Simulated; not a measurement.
# LuCsS2, PBE: a self-consistent calculation at fixed positions

Program: an electronic-structure code (development build), plane waves with its own PAW datasets. The cell is a known structure type with other elements put in, at an estimated volume. It was generated, and needn't be a real material.

## Input

Lengths are in Å, energies in eV and positions fractional. Keys for the starting density, mixing and convergence are left out.

```yaml
crystal:
  lattice:
    - [4.130657, 0.0, 0.0]
    - [-2.065328, 3.577259, 0.0]
    - [-2.065328, 1.19242, 7.62569]
  atoms:
    - { symbol: Lu, position: [0.5, 0.5, 0.5] }
    - { symbol: Cs, position: [0.0, 0.0, 0.0] }
    - { symbol: S, position: [0.23369, 0.76631, 0.70107] }
    - { symbol: S, position: [0.76631, 0.23369, 0.29893] }
kpoints:
  mp_grid: { grid: [5, 5, 3], shift: [0.0, 0.0, 0.0] }
magnetization:
  spin_polarized: false
scf:
  occupations: { method: fermi_dirac, width: 0.0352 }
  lower_state_search: "off"
hamiltonian:
  pseudopotentials: { kind: paw }
  xc: pbe
basis:
  ecutwfc: 420
```

## Result

- Free energy: -22214.1766 eV per cell, -5553.5441 eV per atom (its zero depends on the PAW datasets)
- Energy extrapolated to zero smearing: -22214.1766 eV per cell
- Valence electrons: 46
- k-points at the start of the run: 24
- Spin: not polarised

Electrons near each atom are the smooth valence density's integral over a sphere (radii in Å: Lu 1.40, Cs 1.40, S 1.32). The spheres may overlap, only waves up to 11 Å⁻¹ are summed, and the values aren't ionic charges.

| Atom | Electrons |
|---|---|
| Lu 1 | 22.67 |
| Cs 2 | 6.73 |
| S 3 | 5.35 |
| S 4 | 5.35 |

Long-wave Fourier components of the smooth valence density, as its integral over the cell times exp(-iG·r), in electrons:

| h k l | d, Å | Re | Im |
|---|---|---|---|
| 0 0 1 | 7.626 | -19.0 | 0.00 |
| 0 0 2 | 3.813 | 17.5 | 0.00 |
| 0 1 0 | 3.534 | -13.9 | 0.00 |
| 1 0 0 | 3.534 | -13.9 | 0.00 |
| 1 -1 -1 | 3.534 | -13.9 | 0.00 |
| 0 1 1 | 3.414 | 15.7 | 0.00 |
| 1 0 -1 | 3.414 | 15.7 | 0.00 |
| 1 -1 0 | 3.414 | 15.7 | 0.00 |
| 0 1 -1 | 3.033 | 25.4 | 0.00 |
| 1 0 1 | 3.033 | 25.4 | 0.00 |
| 1 -1 -2 | 3.033 | 25.4 | 0.00 |
| 0 1 2 | 2.818 | -11.6 | 0.00 |
| 1 0 -2 | 2.818 | -11.6 | 0.00 |
| 1 -1 1 | 2.818 | -11.6 | 0.00 |

This state isn't known to be the ground state.
